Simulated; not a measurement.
# NiSnTh, HSE06: a self-consistent calculation at fixed positions

Program: an electronic-structure code (development build), plane waves with its own PAW datasets. The cell matches entry 1523357 of the Crystallography Open Database, at 0.992 times its volume per atom.

## Input

Lengths are in Å, energies in eV and positions fractional. Keys for the starting density, mixing and convergence are left out.

```yaml
crystal:
  lattice:
    - [0.0, 3.263003, 3.263003]
    - [3.263003, 0.0, 3.263003]
    - [3.263003, 3.263003, 0.0]
  atoms:
    - { symbol: Ni, position: [0.0, 0.0, 0.0] }
    - { symbol: Sn, position: [0.25, 0.25, 0.25] }
    - { symbol: Th, position: [0.75, 0.75, 0.75] }
kpoints:
  mp_grid: { grid: [3, 3, 3], shift: [0, 0, 0] }
magnetization:
  spin_polarized: false
scf:
  occupations: { method: fermi_dirac }
hamiltonian:
  pseudopotentials: { kind: paw }
  xc: hse06
basis:
  ecutwfc: 420
```

## Result

The hybrid ran on the mesh above. Its free energy and density were then corrected to a 5×5×5 mesh, by adding the change that a PBE run showed between the two meshes.

- Free energy: -25104.3741 eV per cell, -8368.1247 eV per atom (its zero depends on the PAW datasets)
- Valence electrons: 44
- k-points at the start of the run: 4
- Spin: not polarised

Electrons near each atom are the smooth valence density's integral over a sphere (radii in Å: Ni 1.38, Sn 1.40, Th 1.40). The spheres may overlap, only waves up to 11 Å⁻¹ are summed, and the values aren't ionic charges.

| Atom | Electrons |
|---|---|
| Ni 1 | 17.79 |
| Sn 2 | 12.43 |
| Th 3 | 8.54 |

Long-wave Fourier components of the smooth valence density, as the integral over the cell of the density times exp(-iG·r), in electrons:

| h k l | d, Å | Re | Im |
|---|---|---|---|
| 0 0 1 | 3.768 | 15.1 | -4.17 |
| 0 1 0 | 3.768 | 15.1 | -4.17 |
| 1 0 0 | 3.768 | 15.1 | -4.17 |
| 1 1 1 | 3.768 | 15.1 | 4.17 |
| 0 1 1 | 3.263 | 1.06 | 0.00 |
| 1 0 1 | 3.263 | 1.06 | 0.00 |
| 1 1 0 | 3.263 | 1.06 | 0.00 |
| 0 1 -1 | 2.307 | 19.8 | 0.00 |
| 1 0 -1 | 2.307 | 19.8 | 0.00 |
| 1 1 2 | 2.307 | 19.8 | 0.00 |
| 1 -1 0 | 2.307 | 19.8 | 0.00 |
| 1 2 1 | 2.307 | 19.8 | 0.00 |
| 2 1 1 | 2.307 | 19.8 | 0.00 |
| 0 1 2 | 1.968 | 10.3 | 4.13 |

This state isn't known to be the ground state. Spin polarisation was switched off, and a magnetic state may lie much lower.
